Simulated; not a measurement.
# N, revPBE: a self-consistent calculation at fixed positions

Program: an electronic-structure code (development build), plane waves with its own PAW datasets. The system is an isolated atom, molecule or cluster in a periodic box.

## Input

Lengths are in Å, energies in eV and positions fractional. Keys for the starting density, mixing and convergence are left out.

```yaml
crystal:
  lattice:
    - [11.449374, 0.0, 0.0]
    - [0.0, 11.977372, 0.0]
    - [0.0, 0.0, 10.367073]
  atoms:
    - { symbol: "N", position: [0.914391, 0.636216, 0.963706] }
kpoints:
  mp_grid: { grid: [1, 1, 1], shift: [0.0, 0.0, 0.0] }
magnetization:
  spin_polarized: false
scf:
  occupations: { method: fermi_dirac }
  lower_state_search: "off"
hamiltonian:
  pseudopotentials: { kind: paw }
  xc: revpbe
basis:
  ecutwfc: 420
```

## Result

- Free energy: -377.4821 eV per cell, -377.4821 eV per atom (its zero depends on the PAW datasets)
- Energy extrapolated to zero smearing: -377.2742 eV per cell
- Valence electrons: 5
- k-points at the start of the run: 1
- Spin: not polarised

Electrons near each atom are the smooth valence density's integral over a sphere (radii in Å: N 1.02). The spheres may overlap, only waves up to 11 Å⁻¹ are summed, and the values aren't ionic charges.

| Atom | Electrons |
|---|---|
| N 1 | 3.99 |

Long-wave Fourier components of the smooth valence density, as its integral over the cell times exp(-iG·r), in electrons:

| h k l | d, Å | Re | Im |
|---|---|---|---|
| 0 1 0 | 11.977 | -3.17 | 3.65 |
| 1 0 0 | 11.449 | 4.14 | 2.47 |
| 0 0 1 | 10.367 | 4.66 | 1.08 |
| 1 1 0 | 8.276 | -4.44 | 1.46 |
| 1 -1 0 | 8.276 | -0.82 | -4.60 |
| 0 1 1 | 7.839 | -3.75 | 2.72 |
| 0 1 -1 | 7.839 | -2.17 | 4.10 |
| 1 0 1 | 7.685 | 3.33 | 3.20 |
| 1 0 -1 | 7.685 | 4.40 | 1.41 |
| 1 1 1 | 6.468 | -4.46 | 0.40 |
| 1 1 -1 | 6.468 | -3.82 | 2.32 |
| 1 -1 1 | 6.468 | 0.23 | -4.47 |
| 1 -1 -1 | 6.468 | -1.76 | -4.11 |
| 0 2 0 | 5.989 | -0.62 | -4.35 |

This state isn't known to be the ground state.
